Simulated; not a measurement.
# O6W2, LDA +U with spin-orbit coupling: a self-consistent calculation at fixed positions

Program: an electronic-structure code (development build), plane waves with its own PAW datasets. The cell is strained, with displaced atoms. It was generated, and needn't be a real material.

## Input

Lengths are in Å, energies in eV and positions fractional. Keys for the starting density, mixing and convergence are left out.

```yaml
crystal:
  lattice:
    - [5.5280555, 0.00445318, -0.00709591]
    - [0.00445318, 5.52975301, 0.00907206]
    - [-0.00478125, 0.00611278, 3.72678652]
  atoms:
    - { symbol: O, position: [0.26107882, 0.24465802, 0.46265347] }
    - { symbol: O, position: [0.74448346, 0.74967824, 0.51692785] }
    - { symbol: W, position: [0.23721323, 0.24456509, 0.92826216], spin: 1, spin_axis: [-0.00128, 0.00164, 1.0] }
    - { symbol: W, position: [0.75101545, 0.75357688, 0.07999159], spin: 1, spin_axis: [-0.00128, 0.00164, 1.0] }
    - { symbol: O, position: [0.00882543, 0.01419545, 0.00457608] }
    - { symbol: O, position: [0.49051829, 0.0005525, 0.0303788] }
    - { symbol: O, position: [0.4921291, 0.50227544, 0.98962135] }
    - { symbol: O, position: [0.00396867, 0.48934282, 0.99072861] }
kpoints:
  mp_grid: { grid: [3, 3, 5], shift: [0.5, 0.5, 0.5] }
magnetization:
  noncollinear: true
  spin_orbit: true
scf:
  occupations: { method: fermi_dirac }
hamiltonian:
  pseudopotentials: { kind: paw_fr }
  xc: lda
  hubbard:
    projectors: all-electron-ortho-atomic
    sites: [{ species: W, l: d, u_eff: 1.35 }]
basis:
  ecutwfc: 420
```

## Result

- Free energy: -23635.7608 eV per cell, -2954.4701 eV per atom (its zero depends on the PAW datasets)
- Energy extrapolated to zero smearing: -23635.7604 eV per cell
- Valence electrons: 64
- k-points at the start of the run: 45
- Spin: spinor wavefunctions, with every site's spin moment under 0.01 μB

Electrons near each atom are the smooth valence density's integral over a sphere (radii in Å: O 0.95, W 1.40). The spheres may overlap, only waves up to 11 Å⁻¹ are summed, and the values aren't ionic charges.

| Atom | Electrons |
|---|---|
| O 1 | 5.87 |
| O 2 | 5.97 |
| W 3 | 13.76 |
| W 4 | 13.47 |
| O 5 | 5.76 |
| O 6 | 5.67 |
| O 7 | 5.63 |
| O 8 | 5.71 |

Eigenvalues of the Hubbard occupation matrices (spin and orbital together):

- W 3 5d: 0.35 0.35 0.36 0.36 0.37 0.37 0.39 0.39 0.40 0.40
- W 4 5d: 0.34 0.34 0.35 0.35 0.37 0.37 0.39 0.39 0.41 0.41

Long-wave Fourier components of the smooth valence density, as its integral over the cell times exp(-iG·r), in electrons:

| h k l | d, Å | Re | Im |
|---|---|---|---|
| 0 1 0 | 5.530 | 0.74 | -0.87 |
| 1 0 0 | 5.528 | 0.30 | -1.08 |
| 1 1 0 | 3.913 | -27.9 | -1.86 |
| 1 -1 0 | 3.906 | 27.9 | 0.87 |
| 0 0 1 | 3.727 | 25.3 | -1.51 |
| 0 1 1 | 3.095 | 5.39 | -2.45 |
| 1 0 -1 | 3.094 | -4.07 | -2.07 |
| 1 0 1 | 3.087 | 6.31 | -0.07 |
| 0 1 -1 | 3.086 | -5.06 | 0.66 |
| 0 2 0 | 2.765 | -4.56 | -0.79 |
| 2 0 0 | 2.764 | -4.43 | -0.49 |
| 1 -1 -1 | 2.702 | 3.32 | 1.32 |
| 1 1 1 | 2.699 | -2.50 | 0.17 |
| 1 1 -1 | 2.698 | -3.27 | -2.91 |

This state isn't known to be the ground state.
